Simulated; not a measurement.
# MoSi2, PBE: a self-consistent calculation at fixed positions

Program: an electronic-structure code (development build), plane waves with its own PAW datasets. The cell is a known structure type with other elements put in, at an estimated volume. It was generated, and needn't be a real material.

## Input

Lengths are in Å, energies in eV and positions fractional. Keys for the starting density, mixing and convergence are left out.

```yaml
crystal:
  lattice:
    - [1.811457, 3.137533, 0.0]
    - [-1.811457, 3.137533, 0.0]
    - [0.0, 0.0, 3.641987]
  atoms:
    - { symbol: Mo, position: [0.0, 0.0, 0.0] }
    - { symbol: Si, position: [0.3333, 0.3334, 0.5] }
    - { symbol: Si, position: [0.6666, 0.6667, 0.5] }
kpoints:
  mp_grid: { grid: [6, 6, 5], shift: [0.0, 0.0, 0.5] }
magnetization:
  spin_polarized: false
scf:
  occupations: { method: fermi_dirac, width: 0.0497 }
  lower_state_search: "off"
hamiltonian:
  pseudopotentials: { kind: paw }
  xc: pbe
basis:
  ecutwfc: 420
```

## Result

- Free energy: -6224.7734 eV per cell, -2074.9245 eV per atom (its zero depends on the PAW datasets)
- Energy extrapolated to zero smearing: -6224.7582 eV per cell
- Valence electrons: 22
- k-points at the start of the run: 39
- Spin: not polarised

Electrons near each atom are the smooth valence density's integral over a sphere (radii in Å: Mo 1.40, Si 1.40). The spheres may overlap, only waves up to 11 Å⁻¹ are summed, and the values aren't ionic charges.

| Atom | Electrons |
|---|---|
| Mo 1 | 12.66 |
| Si 2 | 4.42 |
| Si 3 | 4.42 |

Long-wave Fourier components of the smooth valence density, as its integral over the cell times exp(-iG·r), in electrons:

| h k l | d, Å | Re | Im |
|---|---|---|---|
| 0 0 1 | 3.642 | 5.71 | 0.00 |
| 0 1 0 | 3.138 | 6.83 | 0.00 |
| 1 0 0 | 3.138 | 6.83 | 0.00 |
| 1 1 0 | 3.138 | 6.83 | 0.00 |
| 0 1 1 | 2.377 | 6.21 | 0.00 |
| 0 1 -1 | 2.377 | 6.21 | 0.00 |
| 1 0 1 | 2.377 | 6.21 | 0.00 |
| 1 0 -1 | 2.377 | 6.21 | 0.00 |
| 1 1 1 | 2.377 | 6.21 | 0.00 |
| 1 1 -1 | 2.377 | 6.21 | 0.00 |
| 0 0 2 | 1.821 | 3.55 | 0.00 |
| 1 -1 0 | 1.812 | 3.28 | 0.00 |
| 1 2 0 | 1.812 | 3.28 | 0.00 |
| 2 1 0 | 1.812 | 3.28 | 0.00 |

This state isn't known to be the ground state.
